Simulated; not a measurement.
# Yb2Au4Ge8, PBE: a self-consistent calculation at fixed positions

Program: an electronic-structure code (development build), plane waves with its own PAW datasets. The cell is a known structure type with other elements put in, then strained and with its atoms displaced. It was generated, and needn't be a real material.

## Input

Lengths are in Å, energies in eV and positions fractional. Keys for the starting density, mixing and convergence are left out.

```yaml
crystal:
  lattice:
    - [7.093725, -0.058925, 0.004557]
    - [-0.034972, 4.241124, -0.00133]
    - [-2.717626, 0.019946, 8.54167]
  atoms:
    - { symbol: Yb, position: [0.156258, 0.724525, 0.79136] }
    - { symbol: Yb, position: [0.831555, 0.233048, 0.219289] }
    - { symbol: Au, position: [0.263689, 0.234293, 0.050937] }
    - { symbol: Au, position: [0.747612, 0.771657, 0.935642] }
    - { symbol: Au, position: [0.279715, 0.227961, 0.58169] }
    - { symbol: Au, position: [0.717827, 0.77466, 0.399226] }
    - { symbol: Ge, position: [0.907316, 0.24431, 0.897623] }
    - { symbol: Ge, position: [0.091098, 0.743802, 0.128906] }
    - { symbol: Ge, position: [0.86592, 0.233044, 0.555227] }
    - { symbol: Ge, position: [0.127209, 0.747686, 0.443557] }
    - { symbol: Ge, position: [0.437173, 0.281066, 0.374406] }
    - { symbol: Ge, position: [0.518787, 0.746019, 0.62913] }
    - { symbol: Ge, position: [0.520553, 0.234423, 0.866625] }
    - { symbol: Ge, position: [0.496074, 0.820932, 0.149834] }
kpoints:
  mp_grid: { grid: [3, 4, 2], shift: [0.5, 0.5, 0.0] }
magnetization:
  spin_polarized: false
scf:
  occupations: { method: fermi_dirac }
  lower_state_search: "off"
hamiltonian:
  pseudopotentials: { kind: paw }
  xc: pbe
basis:
  ecutwfc: 420
```

## Result

- Free energy: -114547.0220 eV per cell, -8181.9301 eV per atom (its zero depends on the PAW datasets)
- Energy extrapolated to zero smearing: -114546.8983 eV per cell
- Valence electrons: 236
- k-points at the start of the run: 12
- Spin: not polarised

Electrons near each atom are the smooth valence density's integral over a sphere (radii in Å: Yb 1.40, Au 1.40, Ge 1.40). The spheres may overlap, only waves up to 11 Å⁻¹ are summed, and the values aren't ionic charges.

| Atom | Electrons |
|---|---|
| Yb 1 | 22.10 |
| Yb 2 | 22.20 |
| Au 3 | 18.14 |
| Au 4 | 18.21 |
| Au 5 | 18.24 |
| Au 6 | 18.16 |
| Ge 7 | 13.29 |
| Ge 8 | 13.07 |
| Ge 9 | 12.99 |
| Ge 10 | 13.06 |
| Ge 11 | 12.92 |
| Ge 12 | 12.90 |
| Ge 13 | 13.06 |
| Ge 14 | 13.25 |

Long-wave Fourier components of the smooth valence density, as its integral over the cell times exp(-iG·r), in electrons:

| h k l | d, Å | Re | Im |
|---|---|---|---|
| 0 0 1 | 8.543 | 6.62 | -3.13 |
| 1 0 0 | 6.761 | 3.47 | -0.68 |
| 1 0 -1 | 6.311 | -10.8 | 2.85 |
| 1 0 1 | 4.660 | 27.5 | 3.64 |
| 0 0 2 | 4.272 | 13.9 | 5.84 |
| 0 1 0 | 4.241 | 11.2 | -1.03 |
| 1 0 -2 | 4.236 | 26.3 | -6.35 |
| 0 1 -1 | 3.799 | 11.7 | 4.50 |
| 0 1 1 | 3.798 | -4.73 | -6.61 |
| 1 -1 0 | 3.619 | -5.53 | 4.76 |
| 1 1 0 | 3.567 | -3.12 | 9.17 |
| 1 -1 -1 | 3.544 | -13.1 | -0.92 |
| 2 0 -1 | 3.530 | -15.1 | -6.24 |
| 1 1 -1 | 3.497 | 1.73 | 1.12 |

This state isn't known to be the ground state.
